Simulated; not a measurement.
# NiSm, PBE: a self-consistent calculation at fixed positions

Program: an electronic-structure code (development build), plane waves with its own PAW datasets. The cell is a known structure type with other elements put in, then strained and with its atoms displaced. It was generated, and needn't be a real material.

## Input

Lengths are in Å, energies in eV and positions fractional. Keys for the starting density, mixing and convergence are left out.

```yaml
crystal:
  lattice:
    - [3.422827, -0.00592, 0.03002]
    - [-0.00592, 3.425484, 0.056993]
    - [0.03002, 0.056993, 3.463001]
  atoms:
    - { symbol: Ni, position: [0.052341, 0.950302, 0.983953] }
    - { symbol: Sm, position: [0.431497, 0.415383, 0.525822] }
kpoints:
  mp_grid: { grid: [5, 5, 5], shift: [0.0, 0.5, 0.5] }
magnetization:
  spin_polarized: false
scf:
  occupations: { method: fermi_dirac }
  lower_state_search: "off"
hamiltonian:
  pseudopotentials: { kind: paw }
  xc: pbe
basis:
  ecutwfc: 420
```

## Result

- Free energy: -14080.1441 eV per cell, -7040.0720 eV per atom (its zero depends on the PAW datasets)
- Energy extrapolated to zero smearing: -14079.7742 eV per cell
- Valence electrons: 34
- k-points at the start of the run: 63
- Spin: not polarised

Electrons near each atom are the smooth valence density's integral over a sphere (radii in Å: Ni 1.38, Sm 1.40). The spheres may overlap, only waves up to 11 Å⁻¹ are summed, and the values aren't ionic charges.

| Atom | Electrons |
|---|---|
| Ni 1 | 17.55 |
| Sm 2 | 13.86 |

Long-wave Fourier components of the smooth valence density, as its integral over the cell times exp(-iG·r), in electrons:

| h k l | d, Å | Re | Im |
|---|---|---|---|
| 0 0 1 | 3.461 | 4.76 | 3.07 |
| 0 1 0 | 3.424 | 5.38 | -0.51 |
| 1 0 0 | 3.422 | 4.82 | -8.78 |
| 0 1 1 | 2.475 | 17.7 | 7.42 |
| 1 0 1 | 2.455 | 18.5 | -0.92 |
| 1 -1 0 | 2.425 | 16.4 | -7.90 |
| 1 1 0 | 2.416 | 15.9 | 5.32 |
| 1 0 -1 | 2.413 | 16.5 | -1.26 |
| 0 1 -1 | 2.395 | 16.8 | 6.76 |
| 1 1 1 | 2.015 | 6.82 | -2.86 |
| 1 -1 -1 | 1.997 | 2.55 | -7.35 |
| 1 -1 1 | 1.976 | 4.00 | -4.00 |
| 1 1 -1 | 1.949 | 7.99 | -5.63 |
| 0 0 2 | 1.731 | 12.5 | 0.65 |

This state isn't known to be the ground state.
